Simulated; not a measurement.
# Nb5Pd4P4, PBE: a self-consistent calculation at fixed positions

Program: an electronic-structure code (development build), plane waves with its own PAW datasets. The cell is strained, with displaced atoms. It was generated, and needn't be a real material.

## Input

Lengths are in Å, energies in eV and positions fractional. Keys for the starting density, mixing and convergence are left out.

```yaml
crystal:
  lattice:
    - [-0.130162, -0.073191, 3.784594]
    - [4.849142, -5.169507, 1.811585]
    - [5.126994, 5.317197, -2.180394]
  atoms:
    - { symbol: Nb, position: [0.989684, 0.994999, 0.99759] }
    - { symbol: Nb, position: [0.376646, 0.940329, 0.684905] }
    - { symbol: Nb, position: [0.313787, 0.314613, 0.936213] }
    - { symbol: Nb, position: [0.645575, 0.067309, 0.310849] }
    - { symbol: Nb, position: [0.680618, 0.688696, 0.074515] }
    - { symbol: Pd, position: [0.108802, 0.294949, 0.528195] }
    - { symbol: Pd, position: [0.390226, 0.491145, 0.293881] }
    - { symbol: Pd, position: [0.882999, 0.707519, 0.487514] }
    - { symbol: Pd, position: [0.607191, 0.530928, 0.698459] }
    - { symbol: P, position: [0.232404, 0.813225, 0.30447] }
    - { symbol: P, position: [0.064537, 0.695497, 0.812115] }
    - { symbol: P, position: [0.768541, 0.168789, 0.698619] }
    - { symbol: P, position: [0.936271, 0.310206, 0.180283] }
kpoints:
  mp_grid: { grid: [5, 3, 3], shift: [0.5, 0.5, 0.0] }
magnetization:
  spin_polarized: false
scf:
  occupations: { method: fermi_dirac }
  lower_state_search: "off"
hamiltonian:
  pseudopotentials: { kind: paw }
  xc: pbe
basis:
  ecutwfc: 420
```

## Result

- Free energy: -53684.5498 eV per cell, -4129.5808 eV per atom (its zero depends on the PAW datasets)
- Energy extrapolated to zero smearing: -53684.4442 eV per cell
- Valence electrons: 157
- k-points at the start of the run: 23
- Spin: not polarised

Electrons near each atom are the smooth valence density's integral over a sphere (radii in Å: Nb 1.40, Pd 1.40, P 1.39). The spheres may overlap, only waves up to 11 Å⁻¹ are summed, and the values aren't ionic charges.

| Atom | Electrons |
|---|---|
| Nb 1 | 11.61 |
| Nb 2 | 11.46 |
| Nb 3 | 11.34 |
| Nb 4 | 11.33 |
| Nb 5 | 11.38 |
| Pd 6 | 17.57 |
| Pd 7 | 17.73 |
| Pd 8 | 17.67 |
| Pd 9 | 17.67 |
| P 10 | 5.21 |
| P 11 | 5.25 |
| P 12 | 5.12 |
| P 13 | 5.10 |

Long-wave Fourier components of the smooth valence density, as its integral over the cell times exp(-iG·r), in electrons:

| h k l | d, Å | Re | Im |
|---|---|---|---|
| 0 0 1 | 7.292 | -18.6 | 0.86 |
| 0 1 0 | 7.098 | -17.3 | 2.55 |
| 0 1 -1 | 5.202 | 10.5 | -1.87 |
| 0 1 1 | 4.977 | 11.8 | -0.14 |
| 0 0 2 | 3.646 | 3.75 | -4.48 |
| 1 0 -1 | 3.615 | -6.71 | -1.59 |
| 1 1 -1 | 3.592 | -8.12 | 4.94 |
| 0 2 0 | 3.549 | 4.32 | -3.17 |
| 1 0 0 | 3.507 | -4.57 | 1.49 |
| 1 1 0 | 3.450 | -7.04 | -0.09 |
| 0 1 -2 | 3.303 | 2.42 | -2.56 |
| 0 2 -1 | 3.248 | 11.9 | 2.73 |
| 0 1 2 | 3.186 | 12.4 | 0.54 |
| 0 2 1 | 3.137 | 3.11 | 1.07 |

This state isn't known to be the ground state.
